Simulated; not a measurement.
# F6Mn2Ge2, BLYP: a self-consistent calculation at fixed positions

Program: an electronic-structure code (development build), plane waves with its own PAW datasets. The cell is a known structure type with other elements put in, at an estimated volume. It was generated, and needn't be a real material.

## Input

Lengths are in Å, energies in eV and positions fractional. Keys for the starting density, mixing and convergence are left out.

```yaml
crystal:
  lattice:
    - [5.338327, 0.0, 0.0]
    - [-2.669164, 4.623129, 0.0]
    - [-2.669164, 1.541043, 5.342741]
  atoms:
    - { symbol: F, position: [0.9112, 0.7188, 0.7446] }
    - { symbol: F, position: [0.2812, 0.4478, 0.7446] }
    - { symbol: F, position: [0.5522, 0.0888, 0.7446] }
    - { symbol: F, position: [0.0888, 0.2812, 0.2554] }
    - { symbol: F, position: [0.7188, 0.5522, 0.2554] }
    - { symbol: F, position: [0.4478, 0.9112, 0.2554] }
    - { symbol: Mn, position: [0.3302, 0.6698, 0.9906] }
    - { symbol: Mn, position: [0.6698, 0.3302, 0.0094] }
    - { symbol: Ge, position: [0.059, 0.941, 0.177] }
    - { symbol: Ge, position: [0.941, 0.059, 0.823] }
kpoints:
  mp_grid: { grid: [4, 4, 4], shift: [0.0, 0.0, 0.5] }
magnetization:
  spin_polarized: false
scf:
  occupations: { method: fermi_dirac, width: 0.0301 }
  lower_state_search: "off"
hamiltonian:
  pseudopotentials: { kind: paw }
  xc: blyp
basis:
  ecutwfc: 420
```

## Result

- Free energy: -21277.7909 eV per cell, -2127.7791 eV per atom (its zero depends on the PAW datasets)
- Energy extrapolated to zero smearing: -21277.7865 eV per cell
- Valence electrons: 100
- k-points at the start of the run: 12
- Spin: not polarised

Electrons near each atom are the smooth valence density's integral over a sphere (radii in Å: F 0.96, Mn 1.40, Ge 1.40). The spheres may overlap, only waves up to 11 Å⁻¹ are summed, and the values aren't ionic charges.

| Atom | Electrons |
|---|---|
| F 1 | 6.69 |
| F 2 | 6.69 |
| F 3 | 6.69 |
| F 4 | 6.69 |
| F 5 | 6.69 |
| F 6 | 6.69 |
| Mn 7 | 14.27 |
| Mn 8 | 14.27 |
| Ge 9 | 13.73 |
| Ge 10 | 13.73 |

Long-wave Fourier components of the smooth valence density, as its integral over the cell times exp(-iG·r), in electrons:

| h k l | d, Å | Re | Im |
|---|---|---|---|
| 0 0 1 | 5.343 | 35.3 | 0.00 |
| 1 0 0 | 4.442 | 5.60 | 0.00 |
| 1 -1 -1 | 4.442 | 5.60 | 0.00 |
| 0 1 0 | 4.442 | 5.60 | 0.00 |
| 1 0 -1 | 4.005 | 2.07 | 0.00 |
| 1 -1 0 | 4.005 | 2.07 | 0.00 |
| 0 1 1 | 4.005 | 2.07 | 0.00 |
| 0 1 -1 | 3.028 | -5.62 | 0.00 |
| 1 0 1 | 3.028 | -5.62 | 0.00 |
| 1 -1 -2 | 3.028 | -5.62 | 0.00 |
| 0 0 2 | 2.671 | -21.5 | 0.00 |
| 2 -1 -1 | 2.669 | 22.6 | 0.00 |
| 1 1 0 | 2.669 | 22.6 | 0.00 |
| 1 -2 -1 | 2.669 | 22.6 | 0.00 |

This state isn't known to be the ground state.
